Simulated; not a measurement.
# Ni2Mn6N2, r2SCAN: a self-consistent calculation at fixed positions

Program: an electronic-structure code (development build), plane waves with its own PAW datasets. The cell is a slab in vacuum. It was generated, and needn't be a real material.

## Input

Lengths are in Å, energies in eV and positions fractional. Keys for the starting density, mixing and convergence are left out.

```yaml
crystal:
  lattice:
    - [3.869501, 0.0, 0.0]
    - [-0.006145, -3.903899, 0.0]
    - [0.0, 0.0, 22.80732503]
  atoms:
    - { symbol: Ni, position: [0.947066, 0.036372, 0.37268728] }
    - { symbol: Ni, position: [0.999795, 0.025444, 0.5403038] }
    - { symbol: Mn, position: [0.998548, 0.506804, 0.44941605] }
    - { symbol: Mn, position: [0.988478, 0.44636, 0.62244537] }
    - { symbol: Mn, position: [0.485117, 0.507839, 0.37346681] }
    - { symbol: Mn, position: [0.510096, 0.496527, 0.54758218] }
    - { symbol: Mn, position: [0.459418, 0.981492, 0.46089092] }
    - { symbol: Mn, position: [0.442633, 0.978458, 0.62731272] }
    - { symbol: "N", position: [0.450532, 0.460454, 0.45583618] }
    - { symbol: "N", position: [0.501689, 0.43868, 0.61847529] }
kpoints:
  mp_grid: { grid: [5, 5, 1], shift: [0.5, 0.0, 0.0] }
magnetization:
  spin_polarized: false
scf:
  occupations: { method: fermi_dirac }
  lower_state_search: "off"
hamiltonian:
  pseudopotentials: { kind: paw }
  xc: r2scan
efield:
  axis: 3
  dipole_correction: true
basis:
  ecutwfc: 500
```

## Result

- Free energy: -35874.1175 eV per cell, -3587.4118 eV per atom (its zero depends on the PAW datasets)
- Energy extrapolated to zero smearing: -35873.7946 eV per cell
- Valence electrons: 136
- k-points at the start of the run: 13
- Spin: not polarised

Electrons near each atom are the smooth valence density's integral over a sphere (radii in Å: Ni 1.38, Mn 1.40, N 1.02). The spheres may overlap, only waves up to 11 Å⁻¹ are summed, and the values aren't ionic charges.

| Atom | Electrons |
|---|---|
| Ni 1 | 17.34 |
| Ni 2 | 17.54 |
| Mn 3 | 15.11 |
| Mn 4 | 14.89 |
| Mn 5 | 14.51 |
| Mn 6 | 15.48 |
| Mn 7 | 14.91 |
| Mn 8 | 14.79 |
| N 9 | 5.22 |
| N 10 | 5.38 |

Long-wave Fourier components of the smooth valence density, as the integral over the cell of the density times exp(-iG·r), in electrons:

| h k l | d, Å | Re | Im |
|---|---|---|---|
| 0 0 1 | 22.807 | -113 | 0.17 |
| 0 0 2 | 11.404 | 55.8 | -0.45 |
| 0 0 3 | 7.602 | 2.59 | 0.79 |
| 0 0 4 | 5.702 | -34.0 | -0.88 |
| 0 0 5 | 4.561 | 29.9 | 0.41 |
| 0 1 0 | 3.904 | -0.85 | -8.42 |
| 1 0 0 | 3.869 | -0.56 | -2.77 |
| 0 1 1 | 3.848 | 2.25 | 4.59 |
| 0 1 -1 | 3.848 | -0.67 | 8.27 |
| 1 0 1 | 3.815 | 4.25 | -0.98 |
| 1 0 -1 | 3.815 | -3.48 | 6.60 |
| 0 0 6 | 3.801 | -4.37 | 0.61 |
| 0 1 2 | 3.693 | -2.92 | 0.25 |
| 0 1 -2 | 3.693 | 2.41 | -3.55 |

This state isn't known to be the ground state. Spin polarisation was switched off, and a magnetic state may lie much lower.
